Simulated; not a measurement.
# Li3Pd3Sb2, HSE06: a self-consistent calculation at fixed positions

Program: an electronic-structure code (development build), plane waves with its own PAW datasets. The cell is a known structure type with other elements put in, at an estimated volume. It was generated, and needn't be a real material.

## Input

Lengths are in Å, energies in eV and positions fractional. Keys for the starting density, mixing and convergence are left out.

```yaml
crystal:
  lattice:
    - [5.282342, 0.0, 0.0]
    - [-2.641171, 4.574647, 0.0]
    - [-2.641171, 1.524882, 6.113583]
  atoms:
    - { symbol: Li, position: [0.5, 0.5, 0.5] }
    - { symbol: Pd, position: [0.5, 0.0, 0.0] }
    - { symbol: Pd, position: [0.0, 0.5, 0.0] }
    - { symbol: Pd, position: [0.5, 0.5, 0.0] }
    - { symbol: Sb, position: [0.2423, 0.7577, 0.7269] }
    - { symbol: Sb, position: [0.7577, 0.2423, 0.2731] }
    - { symbol: Li, position: [0.0807, 0.9193, 0.2421] }
    - { symbol: Li, position: [0.9193, 0.0807, 0.7579] }
kpoints:
  mp_grid: { grid: [2, 2, 2], shift: [0, 0, 0] }
magnetization:
  spin_polarized: false
scf:
  occupations: { method: gaussian, width: 0.0632 }
hamiltonian:
  pseudopotentials: { kind: paw }
  xc: hse06
basis:
  ecutwfc: 420
```

## Result

The hybrid ran on the mesh above. Its free energy and density were then corrected to a 4×4×3 mesh, by adding the change that a PBE run showed between the two meshes.

- Free energy: -34516.9896 eV per cell, -4314.6237 eV per atom (its zero depends on the PAW datasets)
- Valence electrons: 93
- k-points at the start of the run: 4
- Spin: not polarised

Electrons near each atom are the smooth valence density's integral over a sphere (radii in Å: Li 1.40, Pd 1.40, Sb 1.40). The spheres may overlap, only waves up to 11 Å⁻¹ are summed, and the values aren't ionic charges.

| Atom | Electrons |
|---|---|
| Li 1 | 2.35 |
| Pd 2 | 17.99 |
| Pd 3 | 17.99 |
| Pd 4 | 17.98 |
| Sb 5 | 13.85 |
| Sb 6 | 13.85 |
| Li 7 | 2.57 |
| Li 8 | 2.57 |

Long-wave Fourier components of the smooth valence density, as its integral over the cell times exp(-iG·r), in electrons:

| h k l | d, Å | Re | Im |
|---|---|---|---|
| 0 0 1 | 6.114 | 42.4 | 0.00 |
| 1 0 0 | 4.439 | -11.8 | 0.00 |
| 1 -1 -1 | 4.439 | -11.8 | 0.00 |
| 0 1 0 | 4.439 | -11.8 | 0.00 |
| 0 1 1 | 4.094 | -31.6 | 0.00 |
| 1 0 -1 | 4.094 | -31.6 | 0.00 |
| 1 -1 0 | 4.094 | -31.6 | 0.00 |
| 0 1 -1 | 3.239 | 6.27 | 0.00 |
| 1 0 1 | 3.239 | 6.27 | 0.00 |
| 1 -1 -2 | 3.239 | 6.27 | 0.00 |
| 0 0 2 | 3.057 | 16.5 | 0.00 |
| 0 1 2 | 2.862 | -11.8 | 0.00 |
| 1 0 -2 | 2.862 | -11.8 | 0.00 |
| 1 -1 1 | 2.862 | -11.7 | 0.00 |

This state isn't known to be the ground state.
